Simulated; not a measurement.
# Pd12Hf4, PBE: a self-consistent calculation at fixed positions

Program: an electronic-structure code (development build), plane waves with its own PAW datasets. The cell matches entry 1523506 of the Crystallography Open Database, at 1.027 times its volume per atom.

## Input

Lengths are in Å, energies in eV and positions fractional. Keys for the starting density, mixing and convergence are left out.

```yaml
crystal:
  lattice:
    - [5.64422587, 0.0, 0.0]
    - [-2.82211293, 4.88804083, 0.0]
    - [0.0, 0.0, 9.27287296]
  atoms:
    - { symbol: Pd, position: [0.5, 0.0, 0.0] }
    - { symbol: Pd, position: [0.5, 0.5, 0.5] }
    - { symbol: Pd, position: [0.0, 0.5, 0.0] }
    - { symbol: Pd, position: [0.5, 0.0, 0.5] }
    - { symbol: Pd, position: [0.5, 0.5, 0.0] }
    - { symbol: Pd, position: [0.0, 0.5, 0.5] }
    - { symbol: Pd, position: [0.833, 0.666, 0.25] }
    - { symbol: Pd, position: [0.167, 0.833, 0.75] }
    - { symbol: Pd, position: [0.334, 0.167, 0.25] }
    - { symbol: Pd, position: [0.167, 0.334, 0.75] }
    - { symbol: Pd, position: [0.833, 0.167, 0.25] }
    - { symbol: Pd, position: [0.666, 0.833, 0.75] }
    - { symbol: Hf, position: [0.3333, 0.6667, 0.25] }
    - { symbol: Hf, position: [0.6666, 0.3333, 0.75] }
    - { symbol: Hf, position: [0.0, 0.0, 0.0] }
    - { symbol: Hf, position: [0.0, 0.0, 0.5] }
kpoints:
  mp_grid: { grid: [4, 4, 2], shift: [0.0, 0.0, 0.5] }
magnetization:
  spin_polarized: true
scf:
  occupations: { method: methfessel_paxton, width: 0.0694 }
hamiltonian:
  pseudopotentials: { kind: paw }
  xc: pbe
basis:
  ecutwfc: 420
```

## Result

- Free energy: -146573.4405 eV per cell, -9160.8400 eV per atom (its zero depends on the PAW datasets)
- Energy extrapolated to zero smearing: -146573.4391 eV per cell
- Valence electrons: 320
- k-points at the start of the run: 7
- Spin: collinear, with every site's spin moment under 0.01 μB

Electrons near each atom are the smooth valence density's integral over a sphere (radii in Å: Pd 1.40, Hf 1.40). The spheres may overlap, only waves up to 11 Å⁻¹ are summed, and the values aren't ionic charges.

| Atom | Electrons |
|---|---|
| Pd 1 | 17.45 |
| Pd 2 | 17.45 |
| Pd 3 | 17.45 |
| Pd 4 | 17.45 |
| Pd 5 | 17.45 |
| Pd 6 | 17.45 |
| Pd 7 | 17.46 |
| Pd 8 | 17.45 |
| Pd 9 | 17.45 |
| Pd 10 | 17.46 |
| Pd 11 | 17.45 |
| Pd 12 | 17.45 |
| Hf 13 | 23.97 |
| Hf 14 | 23.97 |
| Hf 15 | 23.97 |
| Hf 16 | 23.97 |

Long-wave Fourier components of the smooth valence density, as its integral over the cell times exp(-iG·r), in electrons:

| h k l | d, Å | Re | Im |
|---|---|---|---|
| 1 0 0 | 4.888 | 6.52 | -0.01 |
| 1 -1 0 | 4.888 | 6.52 | -0.01 |
| 0 1 0 | 4.888 | 6.53 | 0.00 |
| 1 0 1 | 4.324 | -11.0 | -0.01 |
| 1 0 -1 | 4.324 | 11.0 | 0.01 |
| 1 -1 1 | 4.324 | 11.0 | 0.01 |
| 1 -1 -1 | 4.324 | -11.0 | -0.01 |
| 0 1 1 | 4.324 | 11.0 | 0.00 |
| 0 1 -1 | 4.324 | -11.0 | 0.00 |
| 1 0 2 | 3.364 | 17.9 | 0.01 |
| 1 0 -2 | 3.364 | 17.9 | 0.01 |
| 1 -1 2 | 3.364 | 17.9 | 0.01 |
| 1 -1 -2 | 3.364 | 17.9 | 0.01 |
| 0 1 2 | 3.364 | 17.8 | 0.00 |

This state isn't known to be the ground state.
